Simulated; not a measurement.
# Ga8Ba2, a composed functional: a self-consistent calculation at fixed positions

Program: an electronic-structure code (development build), plane waves with its own PAW datasets. The cell is strained, with displaced atoms. It was generated, and needn't be a real material.

## Input

Lengths are in Å, energies in eV and positions fractional. Keys for the starting density, mixing and convergence are left out.

```yaml
crystal:
  lattice:
    - [-2.549578, 7.015166, 5.479585]
    - [4.732943, -0.084391, -0.047684]
    - [2.380796, 2.170657, -5.33852]
  atoms:
    - { symbol: Ga, position: [0.340013, 0.202387, 0.894942] }
    - { symbol: Ga, position: [0.901894, 0.289398, 0.414158] }
    - { symbol: Ga, position: [0.154095, 0.812906, 0.582147] }
    - { symbol: Ga, position: [0.613122, 0.710895, 0.139088] }
    - { symbol: Ga, position: [0.209581, 0.428673, 0.464707] }
    - { symbol: Ga, position: [0.653273, 0.423721, 0.899668] }
    - { symbol: Ga, position: [0.298893, 0.653966, 0.073502] }
    - { symbol: Ga, position: [0.794861, 0.560997, 0.596756] }
    - { symbol: Ba, position: [0.945484, 0.958711, 0.935204] }
    - { symbol: Ba, position: [0.502458, 0.047023, 0.505015] }
kpoints:
  mp_grid: { grid: [2, 4, 3], shift: [0.0, 0.0, 0.0] }
magnetization:
  spin_polarized: false
scf:
  occupations: { method: fermi_dirac, width: 0.0185 }
  lower_state_search: "off"
hamiltonian:
  pseudopotentials: { kind: paw }
  xc: { exchange: { slater: 0.31, rpw86: 0.69 }, correlation: lyp }
basis:
  ecutwfc: 420
```

## Result

- Free energy: -41981.9440 eV per cell, -4198.1944 eV per atom (its zero depends on the PAW datasets)
- Energy extrapolated to zero smearing: -41981.9431 eV per cell
- Valence electrons: 124
- k-points at the start of the run: 14
- Spin: not polarised

Electrons near each atom are the smooth valence density's integral over a sphere (radii in Å: Ga 1.40, Ba 1.40). The spheres may overlap, only waves up to 11 Å⁻¹ are summed, and the values aren't ionic charges.

| Atom | Electrons |
|---|---|
| Ga 1 | 12.08 |
| Ga 2 | 11.98 |
| Ga 3 | 12.01 |
| Ga 4 | 12.00 |
| Ga 5 | 12.24 |
| Ga 6 | 12.14 |
| Ga 7 | 12.09 |
| Ga 8 | 12.18 |
| Ba 9 | 7.44 |
| Ba 10 | 7.43 |

Long-wave Fourier components of the smooth valence density, as the integral over the cell of the density times exp(-iG·r), in electrons:

| h k l | d, Å | Re | Im |
|---|---|---|---|
| 1 0 0 | 8.529 | -3.65 | -4.08 |
| 0 0 1 | 5.549 | -5.03 | 6.67 |
| 1 0 -1 | 5.347 | -24.7 | -1.25 |
| 1 -1 -1 | 4.358 | -10.0 | -6.02 |
| 0 1 0 | 4.294 | -22.4 | 2.70 |
| 2 0 0 | 4.264 | -24.2 | -0.74 |
| 1 0 1 | 4.171 | -25.1 | 2.99 |
| 1 -1 0 | 4.159 | -0.08 | -7.30 |
| 0 1 1 | 4.072 | 10.4 | 9.78 |
| 2 0 -1 | 3.923 | 2.81 | 8.87 |
| 2 -1 -1 | 3.714 | -1.16 | 1.76 |
| 1 1 0 | 3.578 | 4.45 | -11.5 |
| 2 -1 0 | 3.354 | 4.55 | 11.6 |
| 1 1 1 | 3.236 | 6.48 | 1.74 |

This state isn't known to be the ground state.
